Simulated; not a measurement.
# EuIn2Al2, PBE: a self-consistent calculation at fixed positions

Program: an electronic-structure code (development build), plane waves with its own PAW datasets. The cell is disordered. It was generated, and needn't be a real material.

## Input

Lengths are in Å, energies in eV and positions fractional. Keys for the starting density, mixing and convergence are left out.

```yaml
crystal:
  lattice:
    - [5.972857, 1.199134, 0.145797]
    - [0.816243, 5.122226, -0.675744]
    - [-0.982541, 0.158073, 4.823345]
  atoms:
    - { symbol: Eu, position: [0.970771, 0.227807, 0.881873] }
    - { symbol: In, position: [0.565993, 0.937987, 0.955398] }
    - { symbol: In, position: [0.926018, 0.691939, 0.43552] }
    - { symbol: Al, position: [0.316583, 0.867559, 0.377287] }
    - { symbol: Al, position: [0.394906, 0.470428, 0.735413] }
kpoints:
  mp_grid: { grid: [3, 4, 4], shift: [0.5, 0.0, 0.0] }
magnetization:
  spin_polarized: false
scf:
  occupations: { method: fermi_dirac }
  lower_state_search: "off"
hamiltonian:
  pseudopotentials: { kind: paw }
  xc: pbe
basis:
  ecutwfc: 420
```

## Result

- Free energy: -21030.3782 eV per cell, -4206.0756 eV per atom (its zero depends on the PAW datasets)
- Energy extrapolated to zero smearing: -21029.9089 eV per cell
- Valence electrons: 49
- k-points at the start of the run: 26
- Spin: not polarised

Electrons near each atom are the smooth valence density's integral over a sphere (radii in Å: Eu 1.40, In 1.40, Al 1.40). The spheres may overlap, only waves up to 11 Å⁻¹ are summed, and the values aren't ionic charges.

| Atom | Electrons |
|---|---|
| Eu 1 | 14.69 |
| In 2 | 11.46 |
| In 3 | 11.45 |
| Al 4 | 1.83 |
| Al 5 | 1.83 |

Long-wave Fourier components of the smooth valence density, as its integral over the cell times exp(-iG·r), in electrons:

| h k l | d, Å | Re | Im |
|---|---|---|---|
| 1 0 0 | 5.675 | 11.3 | 8.93 |
| 0 1 0 | 4.900 | 7.18 | 1.38 |
| 0 0 1 | 4.843 | 8.78 | 8.12 |
| 1 1 0 | 4.515 | -11.7 | -5.29 |
| 1 0 -1 | 3.949 | -5.95 | 0.48 |
| 1 1 -1 | 3.632 | -8.37 | -15.3 |
| 0 1 -1 | 3.582 | 1.15 | -16.0 |
| 1 0 1 | 3.466 | -7.14 | 3.45 |
| 0 1 1 | 3.322 | 20.4 | -8.76 |
| 1 -1 0 | 3.222 | -5.21 | 7.97 |
| 1 1 1 | 3.049 | 7.43 | -8.68 |
| 2 1 0 | 2.904 | 3.62 | -9.64 |
| 2 0 0 | 2.838 | 17.5 | 4.25 |
| 1 -1 -1 | 2.715 | 4.82 | 18.9 |

This state isn't known to be the ground state.
